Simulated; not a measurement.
# La3Sn7, a composed functional: a self-consistent calculation at fixed positions

Program: an electronic-structure code (development build), plane waves with its own PAW datasets. The cell is strained, with displaced atoms. It was generated, and needn't be a real material.

## Input

Lengths are in Å, energies in eV and positions fractional. Keys for the starting density, mixing and convergence are left out.

```yaml
crystal:
  lattice:
    - [4.719084, 0.033548, 0.020675]
    - [2.263872, -13.264159, -0.105554]
    - [-0.021075, -0.041427, -4.758348]
  atoms:
    - { symbol: La, position: [0.989742, 0.98972, 0.989238] }
    - { symbol: La, position: [0.210711, 0.640324, 0.02136] }
    - { symbol: La, position: [0.753211, 0.365348, 0.012586] }
    - { symbol: Sn, position: [0.567254, 0.993016, 0.518916] }
    - { symbol: Sn, position: [0.432343, 0.187781, 0.065614] }
    - { symbol: Sn, position: [0.62455, 0.82205, 0.983951] }
    - { symbol: Sn, position: [0.14196, 0.795994, 0.508473] }
    - { symbol: Sn, position: [0.919753, 0.191142, 0.518151] }
    - { symbol: Sn, position: [0.243066, 0.422814, 0.394984] }
    - { symbol: Sn, position: [0.707041, 0.589216, 0.474139] }
kpoints:
  mp_grid: { grid: [3, 1, 2], shift: [0, 0, 0] }
magnetization:
  spin_polarized: false
scf:
  occupations: { method: fermi_dirac }
hamiltonian:
  pseudopotentials: { kind: paw }
  xc: { preset: r2scan0, exx: 0.394 }
basis:
  ecutwfc: 500
```

## Result

The hybrid ran on the mesh above. Its free energy and density were then corrected to a 4×2×4 mesh, by adding the change that an r2SCAN run showed between the two meshes.

- Free energy: -61068.2252 eV per cell, -6106.8225 eV per atom (its zero depends on the PAW datasets)
- Valence electrons: 131
- k-points at the start of the run: 4
- Spin: not polarised

Electrons near each atom are the smooth valence density's integral over a sphere (radii in Å: La 1.40, Sn 1.40). The spheres may overlap, only waves up to 11 Å⁻¹ are summed, and the values aren't ionic charges.

| Atom | Electrons |
|---|---|
| La 1 | 8.19 |
| La 2 | 8.16 |
| La 3 | 8.16 |
| Sn 4 | 12.21 |
| Sn 5 | 12.19 |
| Sn 6 | 12.23 |
| Sn 7 | 12.21 |
| Sn 8 | 12.16 |
| Sn 9 | 12.25 |
| Sn 10 | 12.19 |

Long-wave Fourier components of the smooth valence density, as the integral over the cell of the density times exp(-iG·r), in electrons:

| h k l | d, Å | Re | Im |
|---|---|---|---|
| 0 1 0 | 13.278 | 6.77 | 2.40 |
| 0 2 0 | 6.639 | -5.32 | 0.82 |
| 0 0 1 | 4.758 | -10.6 | -9.69 |
| 1 0 0 | 4.657 | -5.00 | 4.66 |
| 1 1 0 | 4.635 | -2.64 | 5.85 |
| 0 1 1 | 4.504 | -0.79 | 8.05 |
| 0 1 -1 | 4.454 | 11.6 | -10.7 |
| 0 3 0 | 4.426 | -9.62 | 1.79 |
| 1 -1 0 | 4.189 | -4.69 | 6.80 |
| 1 2 0 | 4.140 | -1.17 | 4.88 |
| 0 2 1 | 3.899 | -11.6 | 3.42 |
| 0 2 -1 | 3.836 | -11.5 | 6.28 |
| 1 -2 0 | 3.553 | -10.1 | 4.66 |
| 1 3 0 | 3.503 | -17.6 | 0.09 |

This state isn't known to be the ground state.
